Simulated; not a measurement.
# S2H, a composed functional: a self-consistent calculation at fixed positions

Program: an electronic-structure code (development build), plane waves with its own PAW datasets. The cell is a known structure type with other elements put in, at an estimated volume. It was generated, and needn't be a real material.

## Input

Lengths are in Å, energies in eV and positions fractional. Keys for the starting density, mixing and convergence are left out.

```yaml
crystal:
  lattice:
    - [3.174861, 0.0, 0.0]
    - [-1.587431, 2.749512, 0.0]
    - [0.0, 0.0, 5.367198]
  atoms:
    - { symbol: S, position: [0.3333, 0.6667, 0.25] }
    - { symbol: S, position: [0.6667, 0.3333, 0.75] }
    - { symbol: H, position: [0.0, 0.0, 0.0] }
kpoints:
  mp_grid: { grid: [7, 7, 4], shift: [0.0, 0.0, 0.0] }
magnetization:
  spin_polarized: false
scf:
  occupations: { method: fermi_dirac, width: 0.0255 }
  lower_state_search: "off"
hamiltonian:
  pseudopotentials: { kind: paw }
  xc:
    exchange: { pbe: { weight: 1.0, kappa: 0.831, mu: 0.1441 } }
    correlation: lda
basis:
  ecutwfc: 420
```

## Result

- Free energy: -1818.8414 eV per cell, -606.2805 eV per atom (its zero depends on the PAW datasets)
- Energy extrapolated to zero smearing: -1818.8362 eV per cell
- Valence electrons: 13
- k-points at the start of the run: 60
- Spin: not polarised

Electrons near each atom are the smooth valence density's integral over a sphere (radii in Å: S 1.32, H 0.66). The spheres may overlap, only waves up to 11 Å⁻¹ are summed, and the values aren't ionic charges.

| Atom | Electrons |
|---|---|
| S 1 | 4.84 |
| S 2 | 4.84 |
| H 3 | 0.43 |

Long-wave Fourier components of the smooth valence density, as its integral over the cell times exp(-iG·r), in electrons:

| h k l | d, Å | Re | Im |
|---|---|---|---|
| 0 0 1 | 5.367 | 0.81 | 0.00 |
| 0 1 0 | 2.749 | -1.62 | 0.00 |
| 1 0 0 | 2.749 | -1.62 | 0.00 |
| 1 -1 0 | 2.749 | -1.63 | 0.00 |
| 0 0 2 | 2.684 | -3.51 | 0.00 |
| 0 1 1 | 2.447 | 3.21 | 0.00 |
| 0 1 -1 | 2.447 | -2.36 | 0.00 |
| 1 0 1 | 2.447 | -2.36 | 0.00 |
| 1 0 -1 | 2.447 | 3.21 | 0.00 |
| 1 -1 1 | 2.447 | 3.21 | 0.00 |
| 1 -1 -1 | 2.447 | -2.36 | 0.00 |
| 0 1 2 | 1.921 | 0.93 | 0.00 |
| 0 1 -2 | 1.921 | 0.90 | 0.00 |
| 1 0 2 | 1.921 | 0.90 | 0.00 |

This state isn't known to be the ground state.
